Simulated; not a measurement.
# Pt4Bi8, PBE: a self-consistent calculation at fixed positions

Program: an electronic-structure code (development build), plane waves with its own PAW datasets. The cell is a slab in vacuum. It was generated, and needn't be a real material.

## Input

Lengths are in Å, energies in eV and positions fractional. Keys for the starting density, mixing and convergence are left out.

```yaml
crystal:
  lattice:
    - [6.524853, 0.0, 0.0]
    - [-0.050977, -6.565641, 0.0]
    - [0.0, 0.0, 16.053343]
  atoms:
    - { symbol: Pt, position: [0.008212, 0.016588, 0.097088] }
    - { symbol: Pt, position: [0.474172, 0.033063, 0.306814] }
    - { symbol: Pt, position: [0.980387, 0.528831, 0.31427] }
    - { symbol: Pt, position: [0.487077, 0.52479, 0.097984] }
    - { symbol: Bi, position: [0.392778, 0.37952, 0.241453] }
    - { symbol: Bi, position: [0.888554, 0.636211, 0.141297] }
    - { symbol: Bi, position: [0.626433, 0.13617, 0.040551] }
    - { symbol: Bi, position: [0.125578, 0.873804, 0.356601] }
    - { symbol: Bi, position: [0.621719, 0.615253, 0.348193] }
    - { symbol: Bi, position: [0.118575, 0.350711, 0.045466] }
    - { symbol: Bi, position: [0.368215, 0.870769, 0.14914] }
    - { symbol: Bi, position: [0.874426, 0.129067, 0.261955] }
kpoints:
  mp_grid: { grid: [3, 3, 1], shift: [0.0, 0.0, 0.0] }
magnetization:
  spin_polarized: false
scf:
  occupations: { method: fermi_dirac }
  lower_state_search: "off"
hamiltonian:
  pseudopotentials: { kind: paw }
  xc: pbe
basis:
  ecutwfc: 420
```

## Result

- Free energy: -149260.8857 eV per cell, -12438.4071 eV per atom (its zero depends on the PAW datasets)
- Energy extrapolated to zero smearing: -149260.7451 eV per cell
- Valence electrons: 192
- k-points at the start of the run: 5
- Spin: not polarised

Electrons near each atom are the smooth valence density's integral over a sphere (radii in Å: Pt 1.40, Bi 1.40). The spheres may overlap, only waves up to 11 Å⁻¹ are summed, and the values aren't ionic charges.

| Atom | Electrons |
|---|---|
| Pt 1 | 17.19 |
| Pt 2 | 17.07 |
| Pt 3 | 17.12 |
| Pt 4 | 17.14 |
| Bi 5 | 13.04 |
| Bi 6 | 12.89 |
| Bi 7 | 12.84 |
| Bi 8 | 13.02 |
| Bi 9 | 12.99 |
| Bi 10 | 13.01 |
| Bi 11 | 12.98 |
| Bi 12 | 12.90 |

Long-wave Fourier components of the smooth valence density, as its integral over the cell times exp(-iG·r), in electrons:

| h k l | d, Å | Re | Im |
|---|---|---|---|
| 0 0 1 | 16.053 | 43.9 | -136 |
| 0 0 2 | 8.027 | -30.8 | -21.9 |
| 0 1 0 | 6.566 | 0.19 | -1.12 |
| 1 0 0 | 6.525 | 0.51 | -2.60 |
| 0 1 1 | 6.077 | 6.00 | -16.4 |
| 0 1 -1 | 6.077 | -5.09 | -17.4 |
| 1 0 1 | 6.045 | -2.66 | -1.37 |
| 1 0 -1 | 6.045 | 1.26 | -2.71 |
| 0 0 3 | 5.351 | 37.1 | -28.3 |
| 0 1 2 | 5.082 | -6.08 | -6.80 |
| 0 1 -2 | 5.082 | 7.73 | -7.91 |
| 1 0 2 | 5.063 | -0.73 | 1.32 |
| 1 0 -2 | 5.063 | 7.75 | -1.68 |
| 1 -1 0 | 4.646 | 1.79 | -7.72 |

This state isn't known to be the ground state.
